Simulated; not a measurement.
# DyS2Rb, r2SCAN: a self-consistent calculation at fixed positions

Program: an electronic-structure code (development build), plane waves with its own PAW datasets. The cell is disordered. It was generated, and needn't be a real material.

## Input

Lengths are in Å, energies in eV and positions fractional. Keys for the starting density, mixing and convergence are left out.

```yaml
crystal:
  lattice:
    - [5.298511, 1.341935, -0.68166]
    - [0.127084, 4.31975, -0.697734]
    - [0.673492, 0.043585, 4.906649]
  atoms:
    - { symbol: Dy, position: [0.149766, 0.612055, 0.255735] }
    - { symbol: S, position: [0.823279, 0.20523, 0.155621] }
    - { symbol: S, position: [0.495219, 0.997433, 0.267813] }
    - { symbol: Rb, position: [0.648096, 0.597057, 0.712269] }
kpoints:
  mp_grid: { grid: [4, 4, 4], shift: [0.5, 0.5, 0.5] }
magnetization:
  spin_polarized: false
scf:
  occupations: { method: fermi_dirac, width: 0.1032 }
  lower_state_search: standard
hamiltonian:
  pseudopotentials: { kind: paw }
  xc: r2scan
basis:
  ecutwfc: 500
```

## Result

- Free energy: -15706.5930 eV per cell, -3926.6483 eV per atom (its zero depends on the PAW datasets)
- Energy extrapolated to zero smearing: -15706.4181 eV per cell
- Valence electrons: 41
- k-points at the start of the run: 32
- Spin: not polarised

Electrons near each atom are the smooth valence density's integral over a sphere (radii in Å: Dy 1.40, S 1.32, Rb 1.40). The spheres may overlap, only waves up to 11 Å⁻¹ are summed, and the values aren't ionic charges.

| Atom | Electrons |
|---|---|
| Dy 1 | 17.80 |
| S 2 | 5.38 |
| S 3 | 5.39 |
| Rb 4 | 7.56 |

Long-wave Fourier components of the smooth valence density, as the integral over the cell of the density times exp(-iG·r), in electrons:

| h k l | d, Å | Re | Im |
|---|---|---|---|
| 1 0 0 | 5.267 | 3.15 | -3.96 |
| 0 0 1 | 4.893 | -0.04 | -18.3 |
| 0 1 0 | 4.141 | -11.0 | 9.21 |
| 1 1 0 | 3.849 | 1.16 | 8.04 |
| 1 0 1 | 3.687 | -11.4 | -8.05 |
| 1 0 -1 | 3.490 | 14.6 | 10.3 |
| 0 1 -1 | 3.434 | -2.23 | -5.38 |
| 1 1 -1 | 3.190 | -15.0 | 0.59 |
| 0 1 1 | 2.944 | 5.18 | 1.12 |
| 1 1 1 | 2.883 | 17.2 | -0.13 |
| 1 -1 0 | 2.873 | -12.3 | 3.20 |
| 1 -1 1 | 2.641 | 3.91 | 18.5 |
| 2 0 0 | 2.633 | -3.64 | -12.4 |
| 2 1 0 | 2.592 | 15.6 | 9.94 |

This state isn't known to be the ground state. Spin polarisation was switched off, and a magnetic state may lie much lower.
